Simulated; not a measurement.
# Pt2Sn2Hf2, a composed functional: a self-consistent calculation at fixed positions

Program: an electronic-structure code (development build), plane waves with its own PAW datasets. The cell is strained, with displaced atoms. It was generated, and needn't be a real material.

## Input

Lengths are in Å, energies in eV and positions fractional. Keys for the starting density, mixing and convergence are left out.

```yaml
crystal:
  lattice:
    - [-3.11074, 0.042595, 3.008194]
    - [3.312818, -0.135247, 3.210272]
    - [-0.177842, 6.380953, -0.092652]
  atoms:
    - { symbol: Pt, position: [0.018104, 0.988784, 0.496784] }
    - { symbol: Pt, position: [0.486546, 0.492559, 0.00089] }
    - { symbol: Sn, position: [0.00952, 0.987411, 0.00453] }
    - { symbol: Sn, position: [0.494485, 0.490917, 0.503233] }
    - { symbol: Hf, position: [0.964719, 0.504981, 0.225189] }
    - { symbol: Hf, position: [0.478232, 0.995035, 0.745284] }
kpoints:
  mp_grid: { grid: [4, 4, 3], shift: [0.0, 0.0, 0.0] }
magnetization:
  spin_polarized: false
scf:
  occupations: { method: cold, width: 0.0522 }
  lower_state_search: "off"
hamiltonian:
  pseudopotentials: { kind: paw }
  xc:
    exchange: { pbe: { weight: 1.0, kappa: 0.901, mu: 0.2644 } }
    correlation: lyp
basis:
  ecutwfc: 420
```

## Result

- Free energy: -68833.7077 eV per cell, -11472.2846 eV per atom (its zero depends on the PAW datasets)
- Energy extrapolated to zero smearing: -68833.7066 eV per cell
- Valence electrons: 116
- k-points at the start of the run: 26
- Spin: not polarised

Electrons near each atom are the smooth valence density's integral over a sphere (radii in Å: Pt 1.40, Sn 1.40, Hf 1.40). The spheres may overlap, only waves up to 11 Å⁻¹ are summed, and the values aren't ionic charges.

| Atom | Electrons |
|---|---|
| Pt 1 | 17.07 |
| Pt 2 | 17.16 |
| Sn 3 | 12.62 |
| Sn 4 | 12.52 |
| Hf 5 | 24.33 |
| Hf 6 | 24.30 |

Long-wave Fourier components of the smooth valence density, as the integral over the cell of the density times exp(-iG·r), in electrons:

| h k l | d, Å | Re | Im |
|---|---|---|---|
| 0 0 1 | 6.372 | 2.93 | -0.24 |
| 0 1 0 | 4.605 | -0.03 | 1.93 |
| 1 0 0 | 4.324 | -0.37 | -2.01 |
| 0 1 -1 | 3.841 | -10.4 | -39.1 |
| 0 1 1 | 3.632 | -9.95 | 37.8 |
| 1 0 1 | 3.608 | 4.07 | -37.5 |
| 1 0 -1 | 3.549 | -9.50 | 38.9 |
| 1 -1 0 | 3.203 | 4.40 | -9.60 |
| 0 0 2 | 3.186 | 4.86 | -7.18 |
| 1 1 0 | 3.104 | 4.14 | -4.47 |
| 1 -1 1 | 2.926 | -4.45 | -0.16 |
| 1 1 -1 | 2.820 | -1.78 | 1.41 |
| 1 -1 -1 | 2.802 | 0.52 | 1.70 |
| 1 1 1 | 2.761 | -2.38 | 0.24 |

This state isn't known to be the ground state.
